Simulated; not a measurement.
# Ca3OGe, r2SCAN: a self-consistent calculation at fixed positions

Program: an electronic-structure code (development build), plane waves with its own PAW datasets. The cell matches entry 8104194 of the Crystallography Open Database, at 1.009 times its volume per atom.

## Input

Lengths are in Å, energies in eV and positions fractional. Keys for the starting density, mixing and convergence are left out.

```yaml
crystal:
  lattice:
    - [4.7418357, 0.0, 0.0]
    - [0.0, 4.7418357, 0.0]
    - [0.0, 0.0, 4.7418357]
  atoms:
    - { symbol: Ca, position: [0.5, 0.5, 0.0] }
    - { symbol: Ca, position: [0.0, 0.5, 0.5] }
    - { symbol: Ca, position: [0.5, 0.0, 0.5] }
    - { symbol: O, position: [0.5, 0.5, 0.5] }
    - { symbol: Ge, position: [0.0, 0.0, 0.0] }
kpoints:
  mp_grid: { grid: [4, 4, 4], shift: [0.5, 0.5, 0.5] }
magnetization:
  spin_polarized: false
scf:
  occupations: { method: methfessel_paxton, width: 0.0168 }
  lower_state_search: "off"
hamiltonian:
  pseudopotentials: { kind: paw }
  xc: r2scan
basis:
  ecutwfc: 500
```

## Result

- Free energy: -10342.6435 eV per cell, -2068.5287 eV per atom (its zero depends on the PAW datasets)
- Energy extrapolated to zero smearing: -10342.6435 eV per cell
- Valence electrons: 50
- k-points at the start of the run: 4
- Spin: not polarised

Electrons near each atom are the smooth valence density's integral over a sphere (radii in Å: Ca 1.40, O 0.95, Ge 1.40). The spheres may overlap, only waves up to 11 Å⁻¹ are summed, and the values aren't ionic charges.

| Atom | Electrons |
|---|---|
| Ca 1 | 8.52 |
| Ca 2 | 8.52 |
| Ca 3 | 8.52 |
| O 4 | 5.73 |
| Ge 5 | 12.85 |

Long-wave Fourier components of the smooth valence density, as its integral over the cell times exp(-iG·r), in electrons:

| h k l | d, Å | Re | Im |
|---|---|---|---|
| 0 0 1 | 4.742 | -0.91 | 0.00 |
| 0 1 0 | 4.742 | -0.91 | 0.00 |
| 1 0 0 | 4.742 | -0.91 | 0.00 |
| 0 1 1 | 3.353 | 9.13 | 0.00 |
| 0 1 -1 | 3.353 | 9.13 | 0.00 |
| 1 0 1 | 3.353 | 9.13 | 0.00 |
| 1 0 -1 | 3.353 | 9.13 | 0.00 |
| 1 1 0 | 3.353 | 9.13 | 0.00 |
| 1 -1 0 | 3.353 | 9.13 | 0.00 |
| 1 1 1 | 2.738 | 20.3 | 0.00 |
| 1 1 -1 | 2.738 | 20.3 | 0.00 |
| 1 -1 1 | 2.738 | 20.3 | 0.00 |
| 1 -1 -1 | 2.738 | 20.3 | 0.00 |
| 0 0 2 | 2.371 | 25.5 | 0.00 |

This state isn't known to be the ground state.
